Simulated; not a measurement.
# Cd2Br6Cs2, PBE: a self-consistent calculation at fixed positions

Program: an electronic-structure code (development build), plane waves with its own PAW datasets. The cell is strained, with displaced atoms. It was generated, and needn't be a real material.

## Input

Lengths are in Å, energies in eV and positions fractional. Keys for the starting density, mixing and convergence are left out.

```yaml
crystal:
  lattice:
    - [3.473171, 5.970811, -0.050493]
    - [-3.428531, 5.945038, -0.018133]
    - [-0.027812, -0.034052, 5.936842]
  atoms:
    - { symbol: Cd, position: [0.988739, 0.012971, 0.022306] }
    - { symbol: Cd, position: [0.002941, 0.012904, 0.515126] }
    - { symbol: Br, position: [0.205463, 0.6119, 0.251199] }
    - { symbol: Br, position: [0.379763, 0.823318, 0.752984] }
    - { symbol: Br, position: [0.19063, 0.176592, 0.275062] }
    - { symbol: Br, position: [0.817287, 0.377672, 0.759668] }
    - { symbol: Br, position: [0.630049, 0.181871, 0.258017] }
    - { symbol: Br, position: [0.806045, 0.804444, 0.750029] }
    - { symbol: Cs, position: [0.654789, 0.6797, 0.256021] }
    - { symbol: Cs, position: [0.325088, 0.339553, 0.774705] }
kpoints:
  mp_grid: { grid: [3, 3, 3], shift: [0.5, 0.0, 0.5] }
magnetization:
  spin_polarized: false
scf:
  occupations: { method: fermi_dirac }
  lower_state_search: "off"
hamiltonian:
  pseudopotentials: { kind: paw }
  xc: pbe
basis:
  ecutwfc: 420
```

## Result

- Free energy: -44557.6207 eV per cell, -4455.7621 eV per atom (its zero depends on the PAW datasets)
- Energy extrapolated to zero smearing: -44557.6207 eV per cell
- Valence electrons: 100
- k-points at the start of the run: 14
- Spin: not polarised

Electrons near each atom are the smooth valence density's integral over a sphere (radii in Å: Cd 1.40, Br 1.40, Cs 1.40). The spheres may overlap, only waves up to 11 Å⁻¹ are summed, and the values aren't ionic charges.

| Atom | Electrons |
|---|---|
| Cd 1 | 18.78 |
| Cd 2 | 18.83 |
| Br 3 | 6.19 |
| Br 4 | 6.21 |
| Br 5 | 6.25 |
| Br 6 | 6.23 |
| Br 7 | 6.22 |
| Br 8 | 6.19 |
| Cs 9 | 6.75 |
| Cs 10 | 6.75 |

Long-wave Fourier components of the smooth valence density, as its integral over the cell times exp(-iG·r), in electrons:

| h k l | d, Å | Re | Im |
|---|---|---|---|
| 1 0 0 | 5.991 | 28.7 | 0.49 |
| 1 1 0 | 5.957 | 28.6 | -2.85 |
| 0 1 0 | 5.953 | 29.9 | -2.51 |
| 0 0 1 | 5.936 | -0.08 | -0.78 |
| 1 0 -1 | 4.246 | 1.26 | 1.10 |
| 1 1 -1 | 4.229 | -1.99 | 4.13 |
| 0 1 1 | 4.208 | -2.60 | -1.43 |
| 0 1 -1 | 4.199 | 0.67 | 1.17 |
| 1 0 1 | 4.188 | -2.12 | 1.45 |
| 1 1 1 | 4.181 | 2.35 | 0.27 |
| 2 1 0 | 3.453 | 30.7 | -1.14 |
| 1 -1 0 | 3.451 | 30.5 | 4.52 |
| 1 2 0 | 3.431 | 30.3 | -5.69 |
| 2 1 -1 | 3.004 | 0.94 | 2.60 |

This state isn't known to be the ground state.
